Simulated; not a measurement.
# Mo8P5, r2SCAN: a self-consistent calculation at fixed positions

Program: an electronic-structure code (development build), plane waves with its own PAW datasets. The cell is a crystal's, with a point defect. It was generated, and needn't be a real material.

## Input

Lengths are in Å, energies in eV and positions fractional. Keys for the starting density, mixing and convergence are left out.

```yaml
crystal:
  lattice:
    - [9.542983, 0.048548, 0.102087]
    - [0.016574, 3.317353, -0.001859]
    - [-2.158593, -0.01489, 6.198458]
  atoms:
    - { symbol: Mo, position: [0.496936, 0.489217, 0.120225] }
    - { symbol: P, position: [0.376373, 0.47867, 0.656741] }
    - { symbol: P, position: [0.780764, 0.503187, 0.616022] }
    - { symbol: Mo, position: [0.561352, 0.989926, 0.786227] }
    - { symbol: P, position: [0.78902, 0.489723, 0.981805] }
    - { symbol: Mo, position: [0.056836, 0.490352, 0.387829] }
    - { symbol: Mo, position: [0.98791, 0.998724, 0.623148] }
    - { symbol: Mo, position: [0.305034, 0.01611, 0.353368] }
    - { symbol: Mo, position: [0.781499, 0.999781, 0.242065] }
    - { symbol: Mo, position: [0.24939, 0.00364, 0.789133] }
    - { symbol: P, position: [0.58151, 0.013899, 0.427099] }
    - { symbol: P, position: [0.209814, 0.47693, 0.064881] }
    - { symbol: Mo, position: [0.001557, 0.998077, 0.008968] }
kpoints:
  mp_grid: { grid: [2, 5, 3], shift: [0.0, 0.5, 0.0] }
magnetization:
  spin_polarized: false
scf:
  occupations: { method: fermi_dirac, width: 0.013 }
  lower_state_search: "off"
hamiltonian:
  pseudopotentials: { kind: paw }
  xc: r2scan
basis:
  ecutwfc: 500
```

## Result

- Free energy: -43536.3745 eV per cell, -3348.9519 eV per atom (its zero depends on the PAW datasets)
- Energy extrapolated to zero smearing: -43536.3716 eV per cell
- Valence electrons: 137
- k-points at the start of the run: 16
- Spin: not polarised

Electrons near each atom are the smooth valence density's integral over a sphere (radii in Å: Mo 1.40, P 1.39). The spheres may overlap, only waves up to 11 Å⁻¹ are summed, and the values aren't ionic charges.

| Atom | Electrons |
|---|---|
| Mo 1 | 12.54 |
| P 2 | 5.44 |
| P 3 | 4.67 |
| Mo 4 | 12.88 |
| P 5 | 5.09 |
| Mo 6 | 12.77 |
| Mo 7 | 13.29 |
| Mo 8 | 12.86 |
| Mo 9 | 12.84 |
| Mo 10 | 13.05 |
| P 11 | 5.00 |
| P 12 | 5.14 |
| Mo 13 | 12.86 |

Long-wave Fourier components of the smooth valence density, as its integral over the cell times exp(-iG·r), in electrons:

| h k l | d, Å | Re | Im |
|---|---|---|---|
| 1 0 0 | 9.045 | 7.30 | -8.10 |
| 0 0 1 | 6.221 | 0.81 | -3.50 |
| 1 0 -1 | 6.116 | -13.1 | 6.89 |
| 2 0 0 | 4.523 | 12.1 | -0.14 |
| 1 0 1 | 4.500 | -2.70 | 3.02 |
| 2 0 -1 | 4.382 | -2.36 | -7.24 |
| 0 1 0 | 3.317 | 27.9 | -2.42 |
| 1 0 -2 | 3.281 | 3.45 | 0.35 |
| 2 0 1 | 3.204 | 8.77 | 3.71 |
| 3 0 -1 | 3.133 | 6.78 | -0.16 |
| 1 1 0 | 3.124 | 4.81 | -0.56 |
| 0 0 2 | 3.111 | -10.7 | 1.98 |
| 1 -1 0 | 3.105 | 8.13 | -1.17 |
| 2 0 -2 | 3.058 | 10.7 | 11.9 |

This state isn't known to be the ground state.
